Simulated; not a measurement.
# OSeN2C4H8, r2SCAN: a self-consistent calculation at fixed positions

Program: an electronic-structure code (development build), plane waves with its own PAW datasets. The system is an isolated atom, molecule or cluster in a periodic box.

## Input

Lengths are in Å, energies in eV and positions fractional. Keys for the starting density, mixing and convergence are left out.

```yaml
crystal:
  lattice:
    - [13.779632, 0.0, 0.0]
    - [0.0, 10.78827, 0.0]
    - [0.0, 0.0, 11.501244]
  atoms:
    - { symbol: O, position: [0.510963851, 0.451477825, 0.649015793] }
    - { symbol: Se, position: [0.395813229, 0.373881588, 0.64418313] }
    - { symbol: "N", position: [0.342603431, 0.468062517, 0.515925721] }
    - { symbol: C, position: [0.48851993, 0.553646276, 0.585717314] }
    - { symbol: "N", position: [0.588334624, 0.61923566, 0.545899273] }
    - { symbol: C, position: [0.64152772, 0.552830126, 0.468651398] }
    - { symbol: C, position: [0.635238138, 0.432267726, 0.437035581] }
    - { symbol: C, position: [0.430537548, 0.532816118, 0.473218717] }
    - { symbol: H, position: [0.290949347, 0.523301541, 0.560814447] }
    - { symbol: H, position: [0.456786705, 0.628376456, 0.651413787] }
    - { symbol: H, position: [0.709050653, 0.612329896, 0.437289515] }
    - { symbol: H, position: [0.602227004, 0.371623544, 0.493680772] }
    - { symbol: H, position: [0.700906717, 0.383524973, 0.419235327] }
    - { symbol: H, position: [0.588708101, 0.438831045, 0.348586213] }
    - { symbol: H, position: [0.399860176, 0.618473177, 0.444229481] }
    - { symbol: H, position: [0.463575526, 0.496714425, 0.414383271] }
kpoints:
  mp_grid: { grid: [1, 1, 1], shift: [0.0, 0.0, 0.0] }
magnetization:
  spin_polarized: false
scf:
  occupations: { method: fermi_dirac, width: 0.018 }
  lower_state_search: "off"
hamiltonian:
  pseudopotentials: { kind: paw }
  xc: r2scan
basis:
  ecutwfc: 500
```

## Result

- Free energy: -7945.2101 eV per cell, -496.5756 eV per atom (its zero depends on the PAW datasets)
- Energy extrapolated to zero smearing: -7945.2101 eV per cell
- Valence electrons: 56
- k-points at the start of the run: 1
- Spin: not polarised

Electrons near each atom are the smooth valence density's integral over a sphere (radii in Å: O 0.95, Se 1.40, N 1.02, C 1.06, H 0.66). The spheres may overlap, only waves up to 11 Å⁻¹ are summed, and the values aren't ionic charges.

| Atom | Electrons |
|---|---|
| O 1 | 5.94 |
| Se 2 | 15.47 |
| N 3 | 5.21 |
| C 4 | 4.78 |
| N 5 | 5.12 |
| C 6 | 4.74 |
| C 7 | 4.91 |
| C 8 | 4.94 |
| H 9 | 0.89 |
| H 10 | 0.79 |
| H 11 | 0.78 |
| H 12 | 0.95 |
| H 13 | 0.90 |
| H 14 | 0.74 |
| H 15 | 0.91 |
| H 16 | 1.16 |

Long-wave Fourier components of the smooth valence density, as its integral over the cell times exp(-iG·r), in electrons:

| h k l | d, Å | Re | Im |
|---|---|---|---|
| 1 0 0 | 13.780 | -42.7 | -5.58 |
| 0 0 1 | 11.501 | -43.4 | 16.7 |
| 0 1 0 | 10.788 | -45.3 | -8.29 |
| 1 0 1 | 8.830 | 41.9 | -12.2 |
| 1 0 -1 | 8.830 | 23.0 | 17.3 |
| 1 1 0 | 8.495 | 27.3 | 10.1 |
| 1 -1 0 | 8.495 | 41.8 | -1.88 |
| 0 1 1 | 7.868 | 42.8 | -8.54 |
| 0 1 -1 | 7.868 | 28.3 | 15.8 |
| 2 0 0 | 6.890 | 14.5 | 9.04 |
| 1 1 1 | 6.833 | -34.4 | 0.59 |
| 1 1 -1 | 6.833 | -9.08 | -9.63 |
| 1 -1 1 | 6.833 | -32.5 | 17.1 |
| 1 -1 -1 | 6.833 | -30.3 | -16.6 |

This state isn't known to be the ground state.
